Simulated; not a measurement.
# Hf2Ge4, r2SCAN with spin-orbit coupling: a self-consistent calculation at fixed positions

Program: an electronic-structure code (development build), plane waves with its own PAW datasets. The cell is a known structure type with other elements put in, at an estimated volume. It was generated, and needn't be a real material.

## Input

Lengths are in Å, energies in eV and positions fractional. Keys for the starting density, mixing and convergence are left out.

```yaml
crystal:
  lattice:
    - [0.0, 2.607786, 4.455529]
    - [0.0, -2.607786, 4.455529]
    - [4.595509, 2.607786, 0.0]
  atoms:
    - { symbol: Hf, position: [0.0, 0.0, 0.0] }
    - { symbol: Hf, position: [0.25, 0.25, 0.5] }
    - { symbol: Ge, position: [0.667, 0.333, 0.666] }
    - { symbol: Ge, position: [0.333, 0.667, 0.334] }
    - { symbol: Ge, position: [0.583, 0.917, 0.834] }
    - { symbol: Ge, position: [0.917, 0.583, 0.166] }
kpoints:
  mp_grid: { grid: [5, 5, 4], shift: [0.0, 0.0, 0.0] }
magnetization:
  noncollinear: true
  spin_orbit: true
scf:
  occupations: { method: fermi_dirac }
hamiltonian:
  pseudopotentials: { kind: paw_fr }
  xc: r2scan
basis:
  ecutwfc: 500
```

## Result

- Free energy: -48618.2078 eV per cell, -8103.0346 eV per atom (its zero depends on the PAW datasets)
- Energy extrapolated to zero smearing: -48618.1693 eV per cell
- Valence electrons: 108
- k-points at the start of the run: 33
- Spin: spinor wavefunctions, with every site's spin moment under 0.01 μB

Electrons near each atom are the smooth valence density's integral over a sphere (radii in Å: Hf 1.40, Ge 1.40). The spheres may overlap, only waves up to 11 Å⁻¹ are summed, and the values aren't ionic charges.

| Atom | Electrons |
|---|---|
| Hf 1 | 24.02 |
| Hf 2 | 24.02 |
| Ge 3 | 13.04 |
| Ge 4 | 13.04 |
| Ge 5 | 13.04 |
| Ge 6 | 13.04 |

Long-wave Fourier components of the smooth valence density, as the integral over the cell of the density times exp(-iG·r), in electrons:

| h k l | d, Å | Re | Im |
|---|---|---|---|
| 0 1 0 | 4.043 | 9.33 | -9.33 |
| 0 1 -1 | 4.043 | 9.32 | 9.32 |
| 1 0 0 | 4.043 | 9.33 | -9.33 |
| 1 0 1 | 4.043 | 9.32 | 9.32 |
| 1 1 1 | 3.199 | 15.9 | 0.00 |
| 1 1 -1 | 3.199 | 15.9 | 0.00 |
| 0 1 1 | 2.533 | 32.8 | 32.8 |
| 0 1 -2 | 2.533 | 32.8 | -32.8 |
| 1 0 2 | 2.533 | 32.8 | -32.8 |
| 1 0 -1 | 2.533 | 32.8 | 32.8 |
| 1 2 0 | 2.485 | 6.42 | 6.42 |
| 1 2 -1 | 2.485 | 6.42 | -6.42 |
| 2 1 0 | 2.485 | 6.42 | 6.42 |
| 2 1 1 | 2.485 | 6.42 | -6.42 |

This state isn't known to be the ground state.
